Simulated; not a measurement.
# Mo2P2O10, PBE: a self-consistent calculation at fixed positions

Program: an electronic-structure code (development build), plane waves with its own PAW datasets. The cell is strained, with displaced atoms. It was generated, and needn't be a real material.

## Input

Lengths are in Å, energies in eV and positions fractional. Keys for the starting density, mixing and convergence are left out.

```yaml
crystal:
  lattice:
    - [3.654487, 3.678176, -0.059468]
    - [3.625134, -3.648044, -0.011284]
    - [3.463075, 0.056928, -6.38393]
  atoms:
    - { symbol: Mo, position: [0.738903, 0.253001, 0.51212] }
    - { symbol: Mo, position: [0.257049, 0.739987, 0.0144] }
    - { symbol: P, position: [0.863549, 0.611565, 0.782507] }
    - { symbol: P, position: [0.646659, 0.86239, 0.259122] }
    - { symbol: O, position: [0.076759, 0.424618, 0.275724] }
    - { symbol: O, position: [0.456724, 0.079952, 0.756968] }
    - { symbol: O, position: [0.94285, 0.84978, 0.585774] }
    - { symbol: O, position: [0.868182, 0.902141, 0.088279] }
    - { symbol: O, position: [0.06628, 0.531109, 0.883987] }
    - { symbol: O, position: [0.525242, 0.110376, 0.31678] }
    - { symbol: O, position: [0.774642, 0.363327, 0.739447] }
    - { symbol: O, position: [0.378319, 0.828141, 0.225083] }
    - { symbol: O, position: [0.550938, 0.516681, 0.958267] }
    - { symbol: O, position: [0.515031, 0.551039, 0.454408] }
kpoints:
  mp_grid: { grid: [4, 4, 3], shift: [0.5, 0.0, 0.0] }
magnetization:
  spin_polarized: false
scf:
  occupations: { method: fermi_dirac }
  lower_state_search: "off"
hamiltonian:
  pseudopotentials: { kind: paw }
  xc: pbe
basis:
  ecutwfc: 420
```

## Result

- Free energy: -17093.1668 eV per cell, -1220.9405 eV per atom (its zero depends on the PAW datasets)
- Energy extrapolated to zero smearing: -17093.0407 eV per cell
- Valence electrons: 98
- k-points at the start of the run: 24
- Spin: not polarised

Electrons near each atom are the smooth valence density's integral over a sphere (radii in Å: Mo 1.40, P 1.39, O 0.95). The spheres may overlap, only waves up to 11 Å⁻¹ are summed, and the values aren't ionic charges.

| Atom | Electrons |
|---|---|
| Mo 1 | 13.28 |
| Mo 2 | 13.01 |
| P 3 | 10.30 |
| P 4 | 10.59 |
| O 5 | 5.69 |
| O 6 | 5.75 |
| O 7 | 5.93 |
| O 8 | 6.16 |
| O 9 | 5.96 |
| O 10 | 5.80 |
| O 11 | 5.97 |
| O 12 | 5.94 |
| O 13 | 5.84 |
| O 14 | 5.76 |

Long-wave Fourier components of the smooth valence density, as its integral over the cell times exp(-iG·r), in electrons:

| h k l | d, Å | Re | Im |
|---|---|---|---|
| 0 0 1 | 6.350 | 2.23 | -1.75 |
| 1 0 0 | 4.806 | -6.74 | 8.97 |
| 0 1 0 | 4.803 | -6.33 | 7.11 |
| 1 0 1 | 4.794 | -4.67 | -12.5 |
| 0 1 1 | 4.729 | 2.60 | 13.6 |
| 1 -1 0 | 3.663 | -23.2 | -3.47 |
| 1 1 1 | 3.639 | -1.96 | 2.22 |
| 0 1 -1 | 3.304 | -9.37 | 24.1 |
| 1 0 -1 | 3.285 | 10.6 | -21.3 |
| 1 0 2 | 3.273 | 5.97 | -5.96 |
| 0 1 2 | 3.233 | 0.05 | -5.86 |
| 1 -1 1 | 3.191 | 12.5 | 3.37 |
| 1 1 0 | 3.183 | 10.9 | 4.85 |
| 0 0 2 | 3.175 | 3.88 | 2.48 |

This state isn't known to be the ground state.
